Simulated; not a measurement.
# PLiAg4Zn, PBE with spin-orbit coupling: a self-consistent calculation at fixed positions

Program: an electronic-structure code (development build), plane waves with its own PAW datasets. The cell is a known structure type with other elements put in, then strained and with its atoms displaced. It was generated, and needn't be a real material.

## Input

Lengths are in Å, energies in eV and positions fractional. Keys for the starting density, mixing and convergence are left out.

```yaml
crystal:
  lattice:
    - [0.064114, 5.647589, 0.104328]
    - [5.615068, 0.064114, 0.02038]
    - [2.823761, 2.774815, -4.314286]
  atoms:
    - { symbol: P, position: [0.738161, 0.216357, 0.538686] }
    - { symbol: Li, position: [0.46339, 0.523642, 0.002897] }
    - { symbol: Ag, position: [0.431195, 0.928557, 0.697131] }
    - { symbol: Ag, position: [0.087782, 0.18604, 0.23275] }
    - { symbol: Ag, position: [0.87597, 0.35983, 0.722741] }
    - { symbol: Ag, position: [0.670131, 0.593021, 0.287738] }
    - { symbol: Zn, position: [0.004495, 0.040371, 0.958857] }
kpoints:
  mp_grid: { grid: [4, 4, 4], shift: [0.0, 0.5, 0.0] }
magnetization:
  noncollinear: true
  spin_orbit: true
scf:
  occupations: { method: fermi_dirac }
hamiltonian:
  pseudopotentials: { kind: paw_fr }
  xc: pbe
basis:
  ecutwfc: 420
```

## Result

- Free energy: -34641.0952 eV per cell, -4948.7279 eV per atom (its zero depends on the PAW datasets)
- Energy extrapolated to zero smearing: -34641.0497 eV per cell
- Valence electrons: 96
- k-points at the start of the run: 32
- Spin: spinor wavefunctions, with every site's spin moment under 0.01 μB

Electrons near each atom are the smooth valence density's integral over a sphere (radii in Å: P 1.39, Li 1.40, Ag 1.40, Zn 1.40). The spheres may overlap, only waves up to 11 Å⁻¹ are summed, and the values aren't ionic charges.

| Atom | Electrons |
|---|---|
| P 1 | 7.19 |
| Li 2 | 3.26 |
| Ag 3 | 18.57 |
| Ag 4 | 18.46 |
| Ag 5 | 18.67 |
| Ag 6 | 18.37 |
| Zn 7 | 12.14 |

Long-wave Fourier components of the smooth valence density, as its integral over the cell times exp(-iG·r), in electrons:

| h k l | d, Å | Re | Im |
|---|---|---|---|
| 1 0 0 | 4.824 | 10.5 | 12.7 |
| 0 1 0 | 4.739 | 5.44 | -16.7 |
| 0 1 1 | 4.711 | 8.40 | 10.2 |
| 1 0 1 | 4.665 | 13.7 | -13.8 |
| 0 0 1 | 4.374 | -0.74 | 2.68 |
| 1 1 1 | 4.026 | 8.15 | 3.71 |
| 1 -1 0 | 3.936 | 4.17 | 6.76 |
| 1 1 0 | 3.009 | 1.86 | -48.9 |
| 1 -1 -1 | 2.957 | 16.3 | 47.1 |
| 1 1 2 | 2.917 | 12.4 | 47.9 |
| 1 -1 1 | 2.896 | 15.0 | -38.2 |
| 2 0 1 | 2.822 | -30.2 | 6.89 |
| 0 2 1 | 2.807 | -32.6 | 2.80 |
| 1 0 -1 | 2.631 | 10.1 | -0.49 |

This state isn't known to be the ground state.
